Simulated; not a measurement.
# Pd3Tl3Ce3, PBE: a self-consistent calculation at fixed positions

Program: an electronic-structure code (development build), plane waves with its own PAW datasets. The cell is a slab in vacuum. It was generated, and needn't be a real material.

## Input

Lengths are in Å, energies in eV and positions fractional. Keys for the starting density, mixing and convergence are left out.

```yaml
crystal:
  lattice:
    - [4.019931, 0.0, 0.0]
    - [-0.155278, -7.801242, 0.0]
    - [0.0, 0.0, 22.935405]
  atoms:
    - { symbol: Pd, position: [0.535347, 0.841876, 0.44242939] }
    - { symbol: Tl, position: [0.03235, 0.686663, 0.51563936] }
    - { symbol: Tl, position: [0.010139, 0.752823, 0.37060606] }
    - { symbol: Tl, position: [0.044995, 0.08701, 0.43470389] }
    - { symbol: Pd, position: [0.030047, 0.322868, 0.53699237] }
    - { symbol: Pd, position: [0.035644, 0.791591, 0.62939394] }
    - { symbol: Ce, position: [0.559287, 0.524194, 0.6103302] }
    - { symbol: Ce, position: [0.496318, 0.04166, 0.56058136] }
    - { symbol: Ce, position: [0.49303, 0.419749, 0.44362653] }
kpoints:
  mp_grid: { grid: [5, 3, 1], shift: [0.0, 0.5, 0.0] }
magnetization:
  spin_polarized: false
scf:
  occupations: { method: gaussian, width: 0.2204 }
  lower_state_search: "off"
hamiltonian:
  pseudopotentials: { kind: paw }
  xc: pbe
efield:
  axis: 3
  dipole_correction: true
basis:
  ecutwfc: 420
```

## Result

- Free energy: -74978.3096 eV per cell, -8330.9233 eV per atom (its zero depends on the PAW datasets)
- Energy extrapolated to zero smearing: -74977.9689 eV per cell
- Valence electrons: 129
- k-points at the start of the run: 8
- Spin: not polarised

Electrons near each atom are the smooth valence density's integral over a sphere (radii in Å: Pd 1.40, Tl 1.40, Ce 1.40). The spheres may overlap, only waves up to 11 Å⁻¹ are summed, and the values aren't ionic charges.

| Atom | Electrons |
|---|---|
| Pd 1 | 17.38 |
| Tl 2 | 11.48 |
| Tl 3 | 11.33 |
| Tl 4 | 11.41 |
| Pd 5 | 17.34 |
| Pd 6 | 17.23 |
| Ce 7 | 9.35 |
| Ce 8 | 9.28 |
| Ce 9 | 9.32 |

Long-wave Fourier components of the smooth valence density, as its integral over the cell times exp(-iG·r), in electrons:

| h k l | d, Å | Re | Im |
|---|---|---|---|
| 0 0 1 | 22.935 | -111 | 5.38 |
| 0 0 2 | 11.468 | 66.1 | -6.05 |
| 0 1 0 | 7.801 | 2.75 | 25.7 |
| 0 0 3 | 7.645 | -18.4 | 0.94 |
| 0 1 1 | 7.386 | -2.36 | -22.8 |
| 0 1 -1 | 7.386 | -2.10 | -10.9 |
| 0 1 2 | 6.450 | -1.32 | 7.21 |
| 0 1 -2 | 6.450 | 2.71 | -13.7 |
| 0 0 4 | 5.734 | -12.1 | 6.67 |
| 0 1 3 | 5.460 | 8.65 | 7.86 |
| 0 1 -3 | 5.460 | -5.28 | 33.2 |
| 0 1 4 | 4.620 | -17.6 | -11.2 |
| 0 1 -4 | 4.620 | 8.42 | -35.9 |
| 0 0 5 | 4.587 | 19.6 | -11.5 |

This state isn't known to be the ground state.
